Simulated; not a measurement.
# In2Nb2O8, a composed functional +U: a self-consistent calculation at fixed positions

Program: an electronic-structure code (development build), plane waves with its own PAW datasets. The cell is a slab in vacuum. It was generated, and needn't be a real material.

## Input

Lengths are in Å, energies in eV and positions fractional. Keys for the starting density, mixing and convergence are left out.

```yaml
crystal:
  lattice:
    - [4.820347, 0.0, 0.0]
    - [-0.626918, 5.068366, 0.0]
    - [0.0, 0.0, 16.056933]
  atoms:
    - { symbol: In, position: [0.501917, 0.239261, 0.030576] }
    - { symbol: In, position: [0.4953, 0.75912, 0.158362] }
    - { symbol: Nb, position: [0.999647, 0.257534, 0.208451] }
    - { symbol: Nb, position: [0.993714, 0.757174, 0.333033] }
    - { symbol: O, position: [0.259105, 0.886527, 0.042879] }
    - { symbol: O, position: [0.743271, 0.581, 0.049052] }
    - { symbol: O, position: [0.724799, 0.104422, 0.132178] }
    - { symbol: O, position: [0.256115, 0.38809, 0.131456] }
    - { symbol: O, position: [0.213025, 0.428703, 0.305586] }
    - { symbol: O, position: [0.765093, 0.061215, 0.30916] }
    - { symbol: O, position: [0.776845, 0.571909, 0.234931] }
    - { symbol: O, position: [0.222226, 0.942111, 0.236415] }
kpoints:
  mp_grid: { grid: [4, 4, 1], shift: [0.0, 0.0, 0.0] }
magnetization:
  spin_polarized: false
scf:
  occupations: { method: fermi_dirac }
  lower_state_search: "off"
hamiltonian:
  pseudopotentials: { kind: paw }
  xc: { exchange: rpw86, correlation: pbe }
  hubbard:
    projectors: all-electron-ortho-atomic
    sites: [{ species: Nb, l: d, u_eff: 2.06 }]
basis:
  ecutwfc: 420
```

## Result

- Free energy: -25054.8970 eV per cell, -2087.9081 eV per atom (its zero depends on the PAW datasets)
- Energy extrapolated to zero smearing: -25054.7800 eV per cell
- Valence electrons: 100
- k-points at the start of the run: 10
- Spin: not polarised

Electrons near each atom are the smooth valence density's integral over a sphere (radii in Å: In 1.40, Nb 1.40, O 0.95). The spheres may overlap, only waves up to 11 Å⁻¹ are summed, and the values aren't ionic charges.

| Atom | Electrons |
|---|---|
| In 1 | 11.71 |
| In 2 | 11.66 |
| Nb 3 | 12.05 |
| Nb 4 | 11.24 |
| O 5 | 5.47 |
| O 6 | 5.48 |
| O 7 | 5.83 |
| O 8 | 5.81 |
| O 9 | 5.65 |
| O 10 | 5.61 |
| O 11 | 5.71 |
| O 12 | 5.71 |

Eigenvalues of the Hubbard occupation matrices (for one spin):

- Nb 3 4d: 0.24 0.27 0.29 0.33 0.37
- Nb 4 4d: 0.26 0.27 0.28 0.34 0.44

Long-wave Fourier components of the smooth valence density, as its integral over the cell times exp(-iG·r), in electrons:

| h k l | d, Å | Re | Im |
|---|---|---|---|
| 0 0 1 | 16.057 | 32.8 | -71.3 |
| 0 0 2 | 8.028 | -21.1 | -23.3 |
| 0 0 3 | 5.352 | 7.00 | 0.60 |
| 0 1 0 | 5.068 | 1.10 | -0.70 |
| 0 1 1 | 4.833 | 2.24 | -8.47 |
| 0 1 -1 | 4.833 | -2.26 | -7.23 |
| 1 0 0 | 4.784 | 0.90 | 0.29 |
| 1 0 1 | 4.585 | -18.3 | -9.70 |
| 1 0 -1 | 4.585 | -19.0 | 8.83 |
| 0 1 2 | 4.286 | -6.64 | -3.99 |
| 0 1 -2 | 4.286 | 6.61 | -5.13 |
| 1 0 2 | 4.110 | -20.3 | 17.0 |
| 1 0 -2 | 4.110 | -19.6 | -17.3 |
| 0 0 4 | 4.014 | 5.67 | -14.3 |

This state isn't known to be the ground state.
